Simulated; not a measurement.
# Dy2Au4, PBE: a self-consistent calculation at fixed positions

Program: an electronic-structure code (development build), plane waves with its own PAW datasets. The cell matches entry 1510389 of the Crystallography Open Database, at 0.962 times its volume per atom.

## Input

Lengths are in Å, energies in eV and positions fractional. Keys for the starting density, mixing and convergence are left out.

```yaml
crystal:
  lattice:
    - [-1.81754533, 1.81754533, 4.41403865]
    - [1.81754533, -1.81754533, 4.41403865]
    - [3.63509065, 3.63509065, -8.8280773]
  atoms:
    - { symbol: Dy, position: [0.0, 0.0, 0.0], spin: 5.0 }
    - { symbol: Dy, position: [0.0, 0.0, 0.5], spin: 5.0 }
    - { symbol: Au, position: [0.33, 0.33, 0.0] }
    - { symbol: Au, position: [0.33, 0.33, 0.5] }
    - { symbol: Au, position: [0.67, 0.67, 0.0] }
    - { symbol: Au, position: [0.67, 0.67, 0.5] }
kpoints:
  mp_grid: { grid: [5, 5, 4], shift: [0.5, 0.5, 0.0] }
magnetization:
  spin_polarized: true
scf:
  occupations: { method: fermi_dirac }
hamiltonian:
  pseudopotentials: { kind: paw }
  xc: pbe
basis:
  ecutwfc: 420
```

## Result

- Free energy: -73812.5702 eV per cell, -12302.0950 eV per atom (its zero depends on the PAW datasets)
- Energy extrapolated to zero smearing: -73812.3912 eV per cell
- Valence electrons: 116
- k-points at the start of the run: 51 (the crystal's symmetry wasn't imposed)
- Spin: collinear
- Total spin moment of the cell: about 9.5 μB

Electrons near each atom are the smooth valence density's integral over a sphere (radii in Å: Dy 1.40, Au 1.40). The spheres may overlap, only waves up to 11 Å⁻¹ are summed, and the values aren't ionic charges. The spin moments are the program's own, from other spheres that don't overlap.

| Atom | Electrons | Spin moment, μB |
|---|---|---|
| Dy 1 | 17.95 | 4.70 |
| Dy 2 | 17.95 | 4.70 |
| Au 3 | 17.97 | -0.01 |
| Au 4 | 17.97 | -0.01 |
| Au 5 | 17.97 | -0.01 |
| Au 6 | 17.97 | -0.01 |

Long-wave Fourier components of the smooth valence density, as its integral over the cell times exp(-iG·r), in electrons:

| h k l | d, Å | Re | Im |
|---|---|---|---|
| 1 1 -2 | 4.414 | -0.91 | 0.00 |
| 0 1 -2 | 3.361 | 2.36 | 0.00 |
| 1 0 -2 | 3.361 | 2.36 | 0.00 |
| 0 1 0 | 3.361 | 2.36 | 0.00 |
| 1 0 0 | 3.361 | 2.36 | 0.00 |
| 1 -1 0 | 2.570 | 62.3 | 0.00 |
| 0 0 2 | 2.570 | 62.3 | 0.00 |
| 1 2 -4 | 2.287 | 54.4 | 0.00 |
| 2 1 -4 | 2.287 | 54.4 | 0.00 |
| 1 2 -2 | 2.287 | 54.4 | 0.00 |
| 2 1 -2 | 2.287 | 54.4 | 0.00 |
| 0 2 -2 | 2.221 | 1.74 | 0.00 |
| 2 0 -2 | 2.221 | 1.74 | 0.00 |
| 1 1 -4 | 2.221 | 1.74 | 0.00 |

This state isn't known to be the ground state. An open f shell has many self-consistent states, and a run often ends in a higher one.
